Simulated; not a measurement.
# Tb2Bi2, PBE: a self-consistent calculation at fixed positions

Program: an electronic-structure code (development build), plane waves with its own PAW datasets. The cell is strained, with displaced atoms. It was generated, and needn't be a real material.

## Input

Lengths are in Å, energies in eV and positions fractional. Keys for the starting density, mixing and convergence are left out.

```yaml
crystal:
  lattice:
    - [-3.115168, -0.036411, 3.279533]
    - [3.042398, 0.04371, 3.206762]
    - [0.080121, 6.543371, 0.007299]
  atoms:
    - { symbol: Tb, position: [0.979061, 0.014197, 0.989934] }
    - { symbol: Tb, position: [0.519049, 0.465929, 0.516577] }
    - { symbol: Bi, position: [0.978245, 0.977528, 0.488222] }
    - { symbol: Bi, position: [0.57109, 0.52171, 0.037357] }
kpoints:
  mp_grid: { grid: [4, 4, 3], shift: [0.0, 0.5, 0.0] }
magnetization:
  spin_polarized: true
scf:
  occupations: { method: fermi_dirac }
hamiltonian:
  pseudopotentials: { kind: paw }
  xc: pbe
basis:
  ecutwfc: 420
```

## Result

- Free energy: -44683.5164 eV per cell, -11170.8791 eV per atom (its zero depends on the PAW datasets)
- Energy extrapolated to zero smearing: -44683.3667 eV per cell
- Valence electrons: 68
- k-points at the start of the run: 24
- Spin: collinear
- Total spin moment of the cell: about 11.7 μB

Electrons near each atom are the smooth valence density's integral over a sphere (radii in Å: Tb 1.40, Bi 1.40). The spheres may overlap, only waves up to 11 Å⁻¹ are summed, and the values aren't ionic charges. The spin moments are the program's own, from other spheres that don't overlap.

| Atom | Electrons | Spin moment, μB |
|---|---|---|
| Tb 1 | 16.74 | 5.79 |
| Tb 2 | 16.70 | 5.79 |
| Bi 3 | 13.06 | -0.02 |
| Bi 4 | 13.09 | -0.02 |

Long-wave Fourier components of the smooth valence density, as its integral over the cell times exp(-iG·r), in electrons:

| h k l | d, Å | Re | Im |
|---|---|---|---|
| 0 0 1 | 6.542 | -0.26 | -1.20 |
| 1 0 0 | 4.517 | 0.97 | 10.0 |
| 0 1 0 | 4.414 | 0.27 | -1.34 |
| 1 0 -1 | 3.746 | 7.29 | 2.16 |
| 0 1 1 | 3.693 | 7.89 | 2.56 |
| 1 0 1 | 3.688 | 8.86 | 3.73 |
| 0 1 -1 | 3.625 | 6.37 | 0.53 |
| 0 0 2 | 3.271 | 40.5 | -3.65 |
| 1 1 0 | 3.243 | 39.7 | -0.71 |
| 1 -1 0 | 3.078 | 38.2 | -3.78 |
| 1 1 1 | 2.908 | -2.01 | -6.90 |
| 1 1 -1 | 2.902 | -0.11 | -6.57 |
| 1 -1 -1 | 2.812 | 0.15 | 4.20 |
| 1 -1 1 | 2.758 | -0.42 | 3.37 |

This state isn't known to be the ground state. An open f shell has many self-consistent states, and a run often ends in a higher one.
